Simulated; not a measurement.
# Cu10Er2, PBE: a self-consistent calculation at fixed positions

Program: an electronic-structure code (development build), plane waves with its own PAW datasets. The cell is a known structure type with other elements put in, at an estimated volume. It was generated, and needn't be a real material.

## Input

Lengths are in Å, energies in eV and positions fractional. Keys for the starting density, mixing and convergence are left out.

```yaml
crystal:
  lattice:
    - [5.13490284, 0.0, 0.0]
    - [-5.13490385, 8.89391913, 0.0]
    - [0.0, 0.0, 4.19339795]
  atoms:
    - { symbol: Cu, position: [0.3333, 0.33335, 0.0], spin: 1.0 }
    - { symbol: Cu, position: [0.3333, 0.83335, 0.0], spin: -1.0 }
    - { symbol: Cu, position: [0.6666, 0.16665, 0.0], spin: 1.0 }
    - { symbol: Cu, position: [0.6666, 0.66665, 0.0], spin: -1.0 }
    - { symbol: Er, position: [0.0, 0.0, 0.0], spin: 3.0 }
    - { symbol: Er, position: [0.0, 0.5, 0.0], spin: -3.0 }
    - { symbol: Cu, position: [0.5, 0.0, 0.5], spin: 1.0 }
    - { symbol: Cu, position: [0.5, 0.5, 0.5], spin: -1.0 }
    - { symbol: Cu, position: [0.5, 0.25, 0.5], spin: 1.0 }
    - { symbol: Cu, position: [0.5, 0.75, 0.5], spin: -1.0 }
    - { symbol: Cu, position: [0.0, 0.25, 0.5], spin: 1.0 }
    - { symbol: Cu, position: [0.0, 0.75, 0.5], spin: -1.0 }
kpoints:
  mp_grid: { grid: [4, 2, 4], shift: [0.0, 0.0, 0.0] }
magnetization:
  spin_polarized: true
scf:
  occupations: { method: fermi_dirac, width: 0.0255 }
hamiltonian:
  pseudopotentials: { kind: paw }
  xc: pbe
basis:
  ecutwfc: 420
```

## Result

- Free energy: -90427.9504 eV per cell, -7535.6625 eV per atom (its zero depends on the PAW datasets)
- Energy extrapolated to zero smearing: -90427.9232 eV per cell
- Valence electrons: 234
- k-points at the start of the run: 20 (the crystal's symmetry wasn't imposed)
- Spin: collinear

Electrons near each atom are the smooth valence density's integral over a sphere (radii in Å: Cu 1.40, Er 1.40). The spheres may overlap, only waves up to 11 Å⁻¹ are summed, and the values aren't ionic charges. The spin moments are the program's own, from other spheres that don't overlap.

| Atom | Electrons | Spin moment, μB |
|---|---|---|
| Cu 1 | 18.59 | 0.00 |
| Cu 2 | 18.59 | 0.00 |
| Cu 3 | 18.59 | 0.00 |
| Cu 4 | 18.59 | 0.00 |
| Er 5 | 19.84 | 2.55 |
| Er 6 | 19.84 | -2.55 |
| Cu 7 | 18.64 | 0.00 |
| Cu 8 | 18.64 | 0.00 |
| Cu 9 | 18.64 | 0.00 |
| Cu 10 | 18.64 | 0.00 |
| Cu 11 | 18.64 | 0.00 |
| Cu 12 | 18.64 | 0.00 |

Long-wave Fourier components of the smooth valence density, as its integral over the cell times exp(-iG·r), in electrons:

| h k l | d, Å | Re | Im |
|---|---|---|---|
| 0 2 0 | 4.447 | -31.5 | 0.00 |
| 1 -2 0 | 4.447 | -31.5 | -0.01 |
| 1 0 0 | 4.447 | -31.5 | -0.01 |
| 0 0 1 | 4.193 | 1.71 | 0.00 |
| 0 2 1 | 3.051 | 29.3 | 0.00 |
| 0 2 -1 | 3.051 | 29.3 | 0.00 |
| 1 -2 1 | 3.051 | 29.3 | -0.01 |
| 1 -2 -1 | 3.051 | 29.3 | -0.01 |
| 1 0 1 | 3.051 | 29.3 | -0.01 |
| 1 0 -1 | 3.051 | 29.3 | -0.01 |
| 1 -4 0 | 2.567 | 52.7 | 0.02 |
| 1 2 0 | 2.567 | 52.7 | 0.02 |
| 2 -2 0 | 2.567 | 52.7 | 0.03 |
| 0 4 0 | 2.224 | 71.9 | 0.00 |

This state isn't known to be the ground state. An open f shell has many self-consistent states, and a run often ends in a higher one.
